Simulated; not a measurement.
# Sb6Zn8La2, a composed functional: a self-consistent calculation at fixed positions

Program: an electronic-structure code (development build), plane waves with its own PAW datasets. The cell is a known structure type with other elements put in, at an estimated volume, with no exact symmetry. It was generated, and needn't be a real material.

## Input

Lengths are in Å, energies in eV and positions fractional. Keys for the starting density, mixing and convergence are left out.

```yaml
crystal:
  lattice:
    - [4.50316231, 0.10058282, -0.02037962]
    - [2.33868298, 3.92911135, -0.00767574]
    - [-0.10757883, 0.01532638, 23.98211783]
  atoms:
    - { symbol: Sb, position: [0.666777, 0.695156, 0.748023] }
    - { symbol: Sb, position: [0.340638, 0.366012, 0.25843] }
    - { symbol: Sb, position: [0.676277, 0.638797, 0.087199] }
    - { symbol: Sb, position: [0.367571, 0.312384, 0.588555] }
    - { symbol: Sb, position: [0.667024, 0.681587, 0.415585] }
    - { symbol: Sb, position: [0.328059, 0.324941, 0.914115] }
    - { symbol: Zn, position: [0.673885, 0.684561, 0.612072] }
    - { symbol: Zn, position: [0.342671, 0.3385, 0.10578] }
    - { symbol: Zn, position: [0.665385, 0.690502, 0.883072] }
    - { symbol: Zn, position: [0.345598, 0.363289, 0.391378] }
    - { symbol: Zn, position: [0.687009, 0.672802, 0.199675] }
    - { symbol: Zn, position: [0.303548, 0.332541, 0.687581] }
    - { symbol: Zn, position: [0.665188, 0.652402, 0.303147] }
    - { symbol: Zn, position: [0.376938, 0.341239, 0.802849] }
    - { symbol: La, position: [0.994054, 0.03177, 0.996432] }
    - { symbol: La, position: [0.019663, 0.004273, 0.497185] }
kpoints:
  mp_grid: { grid: [5, 5, 1], shift: [0.0, 0.5, 0.5] }
magnetization:
  spin_polarized: false
scf:
  occupations: { method: cold, width: 0.127 }
  lower_state_search: "off"
hamiltonian:
  pseudopotentials: { kind: paw }
  xc: { exchange: rpbe, correlation: pbe }
basis:
  ecutwfc: 420
```

## Result

- Free energy: -78076.4884 eV per cell, -4879.7805 eV per atom (its zero depends on the PAW datasets)
- Energy extrapolated to zero smearing: -78076.4912 eV per cell
- Valence electrons: 208
- k-points at the start of the run: 13
- Spin: not polarised

Electrons near each atom are the smooth valence density's integral over a sphere (radii in Å: Sb 1.40, Zn 1.40, La 1.40). The spheres may overlap, only waves up to 11 Å⁻¹ are summed, and the values aren't ionic charges.

| Atom | Electrons |
|---|---|
| Sb 1 | 13.07 |
| Sb 2 | 13.11 |
| Sb 3 | 13.27 |
| Sb 4 | 13.34 |
| Sb 5 | 13.29 |
| Sb 6 | 13.29 |
| Zn 7 | 11.20 |
| Zn 8 | 11.19 |
| Zn 9 | 11.15 |
| Zn 10 | 11.18 |
| Zn 11 | 11.07 |
| Zn 12 | 11.23 |
| Zn 13 | 11.22 |
| Zn 14 | 11.07 |
| La 15 | 8.24 |
| La 16 | 8.23 |

Long-wave Fourier components of the smooth valence density, as its integral over the cell times exp(-iG·r), in electrons:

| h k l | d, Å | Re | Im |
|---|---|---|---|
| 0 0 1 | 23.981 | -1.95 | 0.83 |
| 0 0 2 | 11.991 | -9.35 | 1.00 |
| 0 0 3 | 7.994 | 3.62 | 0.54 |
| 0 0 4 | 5.995 | -19.1 | -1.60 |
| 0 0 5 | 4.796 | -2.65 | -8.46 |
| 0 0 6 | 3.997 | -54.0 | 6.53 |
| 1 1 0 | 3.970 | -56.4 | 3.73 |
| 1 1 -1 | 3.921 | 11.1 | 4.66 |
| 1 1 1 | 3.912 | -9.68 | -7.64 |
| 0 1 0 | 3.876 | -57.9 | 1.51 |
| 0 1 1 | 3.827 | 9.98 | 4.93 |
| 0 1 -1 | 3.825 | -11.4 | -9.13 |
| 1 0 0 | 3.818 | -59.9 | 3.43 |
| 1 1 -2 | 3.776 | 22.9 | -5.15 |

This state isn't known to be the ground state.
